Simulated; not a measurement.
# ScHg2O8K3, a composed functional: a self-consistent calculation at fixed positions

Program: an electronic-structure code (development build), plane waves with its own PAW datasets. The cell is a known structure type with other elements put in, at an estimated volume, with no exact symmetry. It was generated, and needn't be a real material.

## Input

Lengths are in Å, energies in eV and positions fractional. Keys for the starting density, mixing and convergence are left out.

```yaml
crystal:
  lattice:
    - [6.16033185, 0.10804263, 0.21797014]
    - [-2.98659821, 5.05663149, -0.04426816]
    - [0.28266745, 0.09690924, 8.03929104]
  atoms:
    - { symbol: Sc, position: [0.006572, 0.001754, 0.506327] }
    - { symbol: Hg, position: [0.670424, 0.336442, 0.754673] }
    - { symbol: Hg, position: [0.332737, 0.671366, 0.25845] }
    - { symbol: O, position: [0.658177, 0.325566, 0.974269] }
    - { symbol: O, position: [0.336059, 0.662795, 0.034889] }
    - { symbol: O, position: [0.354307, 0.175615, 0.664369] }
    - { symbol: O, position: [0.83184, 0.178355, 0.658897] }
    - { symbol: O, position: [0.8271, 0.652601, 0.655471] }
    - { symbol: O, position: [0.171251, 0.333335, 0.336771] }
    - { symbol: O, position: [0.167389, 0.813684, 0.324599] }
    - { symbol: O, position: [0.655806, 0.827552, 0.332214] }
    - { symbol: K, position: [0.664703, 0.328649, 0.307781] }
    - { symbol: K, position: [0.327842, 0.668923, 0.688331] }
    - { symbol: K, position: [0.012632, 0.010336, 0.005469] }
kpoints:
  mp_grid: { grid: [4, 4, 3], shift: [0.0, 0.0, 0.0] }
magnetization:
  spin_polarized: false
scf:
  occupations: { method: fermi_dirac }
  lower_state_search: "off"
hamiltonian:
  pseudopotentials: { kind: paw }
  xc:
    exchange: { pbe: { weight: 1.0, kappa: 1.03, mu: 0.1965 } }
    correlation: lda
basis:
  ecutwfc: 420
```

## Result

- Free energy: -39142.3627 eV per cell, -2795.8830 eV per atom (its zero depends on the PAW datasets)
- Energy extrapolated to zero smearing: -39142.1191 eV per cell
- Valence electrons: 126
- k-points at the start of the run: 26
- Spin: not polarised

Electrons near each atom are the smooth valence density's integral over a sphere (radii in Å: Sc 1.40, Hg 1.40, O 0.95, K 1.40). The spheres may overlap, only waves up to 11 Å⁻¹ are summed, and the values aren't ionic charges.

| Atom | Electrons |
|---|---|
| Sc 1 | 9.54 |
| Hg 2 | 20.26 |
| Hg 3 | 20.48 |
| O 4 | 5.69 |
| O 5 | 5.65 |
| O 6 | 5.66 |
| O 7 | 5.76 |
| O 8 | 5.78 |
| O 9 | 5.74 |
| O 10 | 5.92 |
| O 11 | 5.66 |
| K 12 | 7.84 |
| K 13 | 7.83 |
| K 14 | 7.78 |

Long-wave Fourier components of the smooth valence density, as its integral over the cell times exp(-iG·r), in electrons:

| h k l | d, Å | Re | Im |
|---|---|---|---|
| 0 0 1 | 8.023 | -14.7 | -0.76 |
| 1 0 0 | 5.348 | -9.19 | -0.76 |
| 1 -1 0 | 5.188 | -10.2 | -0.78 |
| 0 1 0 | 5.107 | -9.17 | -0.69 |
| 1 0 1 | 4.607 | -33.8 | 0.69 |
| 1 -1 1 | 4.453 | 20.7 | -0.84 |
| 0 1 1 | 4.354 | 21.2 | -2.00 |
| 1 0 -1 | 4.308 | 19.6 | 0.10 |
| 1 -1 -1 | 4.265 | -32.2 | -1.18 |
| 0 1 -1 | 4.264 | -32.3 | -0.63 |
| 0 0 2 | 4.011 | -29.9 | -0.31 |
| 1 0 2 | 3.327 | 21.7 | -1.88 |
| 1 -1 2 | 3.248 | 24.6 | -0.84 |
| 0 1 2 | 3.190 | 23.4 | -2.71 |

This state isn't known to be the ground state.
